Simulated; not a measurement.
# CoNbSn, a composed functional: a self-consistent calculation at fixed positions

Program: an electronic-structure code (development build), plane waves with its own PAW datasets. The cell matches entry 1524613 of the Crystallography Open Database, at 1.040 times its volume per atom.

## Input

Lengths are in Å, energies in eV and positions fractional. Keys for the starting density, mixing and convergence are left out.

```yaml
crystal:
  lattice:
    - [0.0, 3.012483, 3.012483]
    - [3.012483, 0.0, 3.012483]
    - [3.012483, 3.012483, 0.0]
  atoms:
    - { symbol: Co, position: [0.5, 0.5, 0.5] }
    - { symbol: Nb, position: [0.0, 0.0, 0.0] }
    - { symbol: Sn, position: [0.25, 0.25, 0.25] }
kpoints:
  mp_grid: { grid: [5, 5, 5], shift: [0.0, 0.0, 0.0] }
magnetization:
  spin_polarized: false
scf:
  occupations: { method: fermi_dirac }
  lower_state_search: "off"
hamiltonian:
  pseudopotentials: { kind: paw }
  xc: { exchange: { rpbe: 0.32, rpw86: 0.68 }, correlation: pbesol }
basis:
  ecutwfc: 420
```

## Result

- Free energy: -15807.4190 eV per cell, -5269.1397 eV per atom (its zero depends on the PAW datasets)
- Energy extrapolated to zero smearing: -15807.3556 eV per cell
- Valence electrons: 44
- k-points at the start of the run: 10
- Spin: not polarised

Electrons near each atom are the smooth valence density's integral over a sphere (radii in Å: Co 1.39, Nb 1.40, Sn 1.40). The spheres may overlap, only waves up to 11 Å⁻¹ are summed, and the values aren't ionic charges.

| Atom | Electrons |
|---|---|
| Co 1 | 16.70 |
| Nb 2 | 11.42 |
| Sn 3 | 12.95 |

Long-wave Fourier components of the smooth valence density, as its integral over the cell times exp(-iG·r), in electrons:

| h k l | d, Å | Re | Im |
|---|---|---|---|
| 0 0 1 | 3.478 | -5.70 | -9.18 |
| 0 1 0 | 3.478 | -5.70 | -9.18 |
| 1 0 0 | 3.478 | -5.70 | -9.18 |
| 1 1 1 | 3.478 | -5.70 | 9.18 |
| 0 1 1 | 3.013 | 11.2 | 0.00 |
| 1 0 1 | 3.013 | 11.2 | 0.00 |
| 1 1 0 | 3.013 | 11.2 | 0.00 |
| 0 1 -1 | 2.130 | 19.9 | 0.00 |
| 1 0 -1 | 2.130 | 19.9 | 0.00 |
| 1 1 2 | 2.130 | 19.9 | 0.00 |
| 1 2 1 | 2.130 | 19.9 | 0.00 |
| 1 -1 0 | 2.130 | 19.9 | 0.00 |
| 2 1 1 | 2.130 | 19.9 | 0.00 |
| 0 1 2 | 1.817 | -5.67 | 4.46 |

This state isn't known to be the ground state.
